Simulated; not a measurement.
# Pr2Ge2Au2, PBE: a self-consistent calculation at fixed positions

Program: an electronic-structure code (development build), plane waves with its own PAW datasets. The cell is a known structure type with other elements put in, at an estimated volume. It was generated, and needn't be a real material.

## Input

Lengths are in Å, energies in eV and positions fractional. Keys for the starting density, mixing and convergence are left out.

```yaml
crystal:
  lattice:
    - [-2.33493482, 3.82185892, 3.97657111]
    - [4.66987064, 0.0, 0.0]
    - [2.33493482, 3.82185892, -3.97657111]
  atoms:
    - { symbol: Pr, position: [0.5913, 0.5913, 0.4087] }
    - { symbol: Pr, position: [0.2201, 0.7201, 0.7799] }
    - { symbol: Ge, position: [0.64643, 0.32323, 0.99997] }
    - { symbol: Ge, position: [3.0e-05, 0.32323, 0.35357] }
    - { symbol: Au, position: [0.2028, 0.0, 0.2028] }
    - { symbol: Au, position: [0.7972, 0.0, 0.7972] }
kpoints:
  mp_grid: { grid: [3, 5, 3], shift: [0.0, 0.0, 0.0] }
magnetization:
  spin_polarized: true
scf:
  occupations: { method: fermi_dirac }
hamiltonian:
  pseudopotentials: { kind: paw }
  xc: pbe
basis:
  ecutwfc: 420
```

## Result

- Free energy: -48762.1400 eV per cell, -8127.0233 eV per atom (its zero depends on the PAW datasets)
- Energy extrapolated to zero smearing: -48761.9395 eV per cell
- Valence electrons: 92
- k-points at the start of the run: 23 (the crystal's symmetry wasn't imposed)
- Spin: collinear
- Total spin moment of the cell: about 5.1 μB

Electrons near each atom are the smooth valence density's integral over a sphere (radii in Å: Pr 1.40, Ge 1.40, Au 1.40). The spheres may overlap, only waves up to 11 Å⁻¹ are summed, and the values aren't ionic charges. The spin moments are the program's own, from other spheres that don't overlap.

| Atom | Electrons | Spin moment, μB |
|---|---|---|
| Pr 1 | 10.42 | 2.30 |
| Pr 2 | 10.36 | 2.30 |
| Ge 3 | 12.91 | -0.01 |
| Ge 4 | 12.91 | -0.01 |
| Au 5 | 17.85 | 0.00 |
| Au 6 | 17.85 | 0.00 |

Long-wave Fourier components of the smooth valence density, as its integral over the cell times exp(-iG·r), in electrons:

| h k l | d, Å | Re | Im |
|---|---|---|---|
| 0 0 1 | 5.511 | 8.00 | -5.49 |
| 1 0 0 | 5.511 | 8.01 | 5.50 |
| 0 1 0 | 4.027 | 10.9 | -8.07 |
| 1 -1 -1 | 4.027 | 10.9 | -8.07 |
| 0 1 1 | 3.985 | -1.51 | 0.00 |
| 1 -1 0 | 3.985 | -1.50 | 0.00 |
| 1 0 -1 | 3.977 | 11.1 | 7.73 |
| 1 0 1 | 3.822 | -21.5 | 0.00 |
| 0 1 -1 | 2.815 | 18.3 | -9.35 |
| 1 1 0 | 2.815 | 18.3 | -9.36 |
| 1 -1 -2 | 2.815 | 18.3 | -9.36 |
| 2 -1 -1 | 2.815 | 18.3 | -9.35 |
| 1 1 1 | 2.772 | -18.1 | 17.6 |
| 1 -1 1 | 2.772 | -18.2 | -17.6 |

This state isn't known to be the ground state. An open f shell has many self-consistent states, and a run often ends in a higher one.
